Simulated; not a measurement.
# F6CsBr, r2SCAN: a self-consistent calculation at fixed positions

Program: an electronic-structure code (development build), plane waves with its own PAW datasets. The cell is disordered. It was generated, and needn't be a real material.

## Input

Lengths are in Å, energies in eV and positions fractional. Keys for the starting density, mixing and convergence are left out.

```yaml
crystal:
  lattice:
    - [5.354739, 0.766545, -0.568846]
    - [0.409165, 5.115105, -0.429004]
    - [0.384636, 0.347718, 5.308661]
  atoms:
    - { symbol: F, position: [0.303671, 0.402482, 0.813308] }
    - { symbol: F, position: [0.33348, 0.527583, 0.477725] }
    - { symbol: F, position: [0.161601, 0.285041, 0.331028] }
    - { symbol: F, position: [0.032258, 0.067694, 0.104164] }
    - { symbol: F, position: [0.169093, 0.684141, 0.117271] }
    - { symbol: F, position: [0.495473, 0.727037, 0.154475] }
    - { symbol: Cs, position: [0.780859, 0.795646, 0.660383] }
    - { symbol: Br, position: [0.558687, 0.266762, 0.163476] }
kpoints:
  mp_grid: { grid: [4, 4, 4], shift: [0.0, 0.0, 0.5] }
magnetization:
  spin_polarized: false
scf:
  occupations: { method: gaussian, width: 0.1983 }
  lower_state_search: "off"
hamiltonian:
  pseudopotentials: { kind: paw }
  xc: r2scan
basis:
  ecutwfc: 500
```

## Result

- Free energy: -13321.4829 eV per cell, -1665.1854 eV per atom (its zero depends on the PAW datasets)
- Energy extrapolated to zero smearing: -13321.3800 eV per cell
- Valence electrons: 58
- k-points at the start of the run: 32
- Spin: not polarised

Electrons near each atom are the smooth valence density's integral over a sphere (radii in Å: F 0.96, Cs 1.40, Br 1.40). The spheres may overlap, only waves up to 11 Å⁻¹ are summed, and the values aren't ionic charges.

| Atom | Electrons |
|---|---|
| F 1 | 6.49 |
| F 2 | 6.50 |
| F 3 | 6.46 |
| F 4 | 6.45 |
| F 5 | 6.48 |
| F 6 | 6.53 |
| Cs 7 | 6.67 |
| Br 8 | 5.64 |

Long-wave Fourier components of the smooth valence density, as its integral over the cell times exp(-iG·r), in electrons:

| h k l | d, Å | Re | Im |
|---|---|---|---|
| 0 0 1 | 5.332 | 5.96 | -13.3 |
| 1 0 0 | 5.296 | -2.50 | -16.6 |
| 0 1 0 | 5.015 | -9.43 | 1.55 |
| 1 1 0 | 4.140 | 3.71 | 9.67 |
| 1 0 -1 | 3.799 | 8.43 | -0.06 |
| 1 0 1 | 3.718 | -4.68 | -2.12 |
| 0 1 -1 | 3.666 | 6.78 | 4.04 |
| 0 1 1 | 3.640 | 4.53 | -0.38 |
| 1 1 -1 | 3.307 | 16.2 | 3.87 |
| 1 -1 0 | 3.288 | 13.6 | 16.0 |
| 1 1 1 | 3.235 | -1.26 | -9.99 |
| 1 -1 -1 | 2.810 | -6.60 | -6.37 |
| 1 -1 1 | 2.788 | 0.34 | -0.02 |
| 0 0 2 | 2.666 | -3.24 | -8.88 |

This state isn't known to be the ground state.
